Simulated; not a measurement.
# Cr2O4H2, PBE: a self-consistent calculation at fixed positions

Program: an electronic-structure code (development build), plane waves with its own PAW datasets. The cell matches entry 9012128 of the Crystallography Open Database, at 0.980 times its volume per atom.

## Input

Lengths are in Å, energies in eV and positions fractional. Keys for the starting density, mixing and convergence are left out.

```yaml
crystal:
  lattice:
    - [4.840169, 0.0, 0.0]
    - [0.0, 4.302814, 0.0]
    - [0.0, 0.0, 2.943037]
  atoms:
    - { symbol: Cr, position: [0.0, 0.2384, 0.0], spin: 3.0 }
    - { symbol: Cr, position: [0.5, 0.7616, 0.5], spin: -3.0 }
    - { symbol: O, position: [0.3205, 0.4816, 0.0], spin: 0.0 }
    - { symbol: O, position: [0.8205, 0.5184, 0.5], spin: 0.0 }
    - { symbol: O, position: [0.6207, 0.9925, 0.0], spin: 0.0 }
    - { symbol: O, position: [0.1207, 0.0075, 0.5], spin: 0.0 }
    - { symbol: H, position: [0.5093, 0.2044, 0.0], spin: 0.0 }
    - { symbol: H, position: [0.0093, 0.7956, 0.5], spin: 0.0 }
kpoints:
  mp_grid: { grid: [4, 4, 6], shift: [0.5, 0.5, 0.5] }
magnetization:
  spin_polarized: true
  magnetic_field: -12.1
scf:
  occupations: { method: fermi_dirac }
hamiltonian:
  pseudopotentials: { kind: paw }
  xc: pbe
basis:
  ecutwfc: 420
```

## Result

- Free energy: -9058.8865 eV per cell, -1132.3608 eV per atom (its zero depends on the PAW datasets)
- Energy extrapolated to zero smearing: -9058.8862 eV per cell
- Valence electrons: 54
- k-points at the start of the run: 24
- Spin: collinear
- Total spin moment of the cell: about 0.0 μB

Electrons near each atom are the smooth valence density's integral over a sphere (radii in Å: Cr 1.40, O 0.95, H 0.66). The spheres may overlap, only waves up to 11 Å⁻¹ are summed, and the values aren't ionic charges. The spin moments are the program's own, from other spheres that don't overlap.

| Atom | Electrons | Spin moment, μB |
|---|---|---|
| Cr 1 | 14.35 | 2.18 |
| Cr 2 | 14.35 | -2.18 |
| O 3 | 5.74 | 0.00 |
| O 4 | 5.74 | 0.00 |
| O 5 | 5.95 | 0.00 |
| O 6 | 5.95 | 0.00 |
| H 7 | 0.90 | -0.01 |
| H 8 | 0.90 | 0.01 |

Long-wave Fourier components of the smooth valence density, as the integral over the cell of the density times exp(-iG·r), in electrons:

| h k l | d, Å | Re | Im |
|---|---|---|---|
| 0 1 0 | 4.303 | 1.93 | 0.00 |
| 1 1 0 | 3.216 | -1.22 | -18.1 |
| 1 -1 0 | 3.216 | 1.22 | 18.1 |
| 1 0 1 | 2.515 | 6.52 | -1.67 |
| 1 0 -1 | 2.515 | 6.52 | -1.67 |
| 0 1 1 | 2.429 | 0.00 | -17.3 |
| 0 1 -1 | 2.429 | 0.00 | -17.3 |
| 2 0 0 | 2.420 | 12.4 | -1.82 |
| 1 1 1 | 2.171 | -1.23 | 10.7 |
| 1 1 -1 | 2.171 | -1.23 | 10.7 |
| 1 -1 1 | 2.171 | -1.23 | 10.7 |
| 1 -1 -1 | 2.171 | -1.23 | 10.7 |
| 0 2 0 | 2.151 | -1.58 | 0.00 |
| 2 1 0 | 2.109 | 5.72 | -11.5 |

This state isn't known to be the ground state.
